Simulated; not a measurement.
# Sn2P2O6H2, PBE: a self-consistent calculation at fixed positions

Program: an electronic-structure code (development build), plane waves with its own PAW datasets. The cell comes from a database entry, at a slightly scaled volume.

## Input

Lengths are in Å, energies in eV and positions fractional. Keys for the starting density, mixing and convergence are left out.

```yaml
crystal:
  lattice:
    - [4.720353, 0.0, 4.060065]
    - [3.57657, -6.240965, 0.0]
    - [2.432788, 0.0, -4.060065]
  atoms:
    - { symbol: Sn, position: [0.75608, 0.27076, 0.82781] }
    - { symbol: Sn, position: [0.02684, 0.72924, 0.59857] }
    - { symbol: P, position: [0.36444, 0.27832, 0.25664] }
    - { symbol: P, position: [0.64276, 0.72168, 0.03496] }
    - { symbol: O, position: [0.5957, 0.1586, 0.1785] }
    - { symbol: O, position: [0.7543, 0.8414, 0.8371] }
    - { symbol: O, position: [0.1453, 0.4368, 0.9722] }
    - { symbol: O, position: [0.5821, 0.5632, 0.909] }
    - { symbol: O, position: [0.4087, 0.3864, 0.4878] }
    - { symbol: O, position: [0.7951, 0.6136, 0.3742] }
    - { symbol: H, position: [0.266069, 0.142695, 0.379475] }
    - { symbol: H, position: [0.408764, 0.857305, 0.02217] }
kpoints:
  mp_grid: { grid: [3, 3, 4], shift: [0.5, 0.5, 0.0] }
magnetization:
  spin_polarized: false
scf:
  occupations: { method: fermi_dirac }
  lower_state_search: "off"
hamiltonian:
  pseudopotentials: { kind: paw }
  xc: pbe
basis:
  ecutwfc: 420
```

## Result

- Free energy: -16999.3060 eV per cell, -1416.6088 eV per atom (its zero depends on the PAW datasets)
- Energy extrapolated to zero smearing: -16999.3060 eV per cell
- Valence electrons: 76
- k-points at the start of the run: 19
- Spin: not polarised

Electrons near each atom are the smooth valence density's integral over a sphere (radii in Å: Sn 1.40, P 1.39, O 0.95, H 0.66). The spheres may overlap, only waves up to 11 Å⁻¹ are summed, and the values aren't ionic charges.

| Atom | Electrons |
|---|---|
| Sn 1 | 12.12 |
| Sn 2 | 12.12 |
| P 3 | 8.63 |
| P 4 | 8.63 |
| O 5 | 5.88 |
| O 6 | 5.88 |
| O 7 | 5.89 |
| O 8 | 5.89 |
| O 9 | 5.88 |
| O 10 | 5.88 |
| H 11 | 0.78 |
| H 12 | 0.78 |

Long-wave Fourier components of the smooth valence density, as its integral over the cell times exp(-iG·r), in electrons:

| h k l | d, Å | Re | Im |
|---|---|---|---|
| 0 1 0 | 6.241 | -16.1 | 0.00 |
| 1 0 0 | 5.507 | -2.55 | 17.6 |
| 1 1 0 | 5.507 | -2.56 | 17.6 |
| 0 1 1 | 4.369 | -4.96 | -10.4 |
| 0 0 1 | 4.369 | 4.96 | 10.4 |
| 1 2 0 | 3.444 | 1.85 | -9.83 |
| 1 -1 0 | 3.444 | 1.85 | -9.83 |
| 1 1 -1 | 3.403 | 1.47 | -20.2 |
| 1 -1 -1 | 3.403 | -1.47 | 20.2 |
| 0 2 0 | 3.120 | -15.8 | 0.00 |
| 0 1 -1 | 3.105 | 5.29 | -5.17 |
| 0 2 1 | 3.105 | -5.29 | -5.17 |
| 2 1 0 | 3.068 | 2.27 | 10.2 |
| 1 0 1 | 3.014 | -14.1 | 15.2 |

This state isn't known to be the ground state.
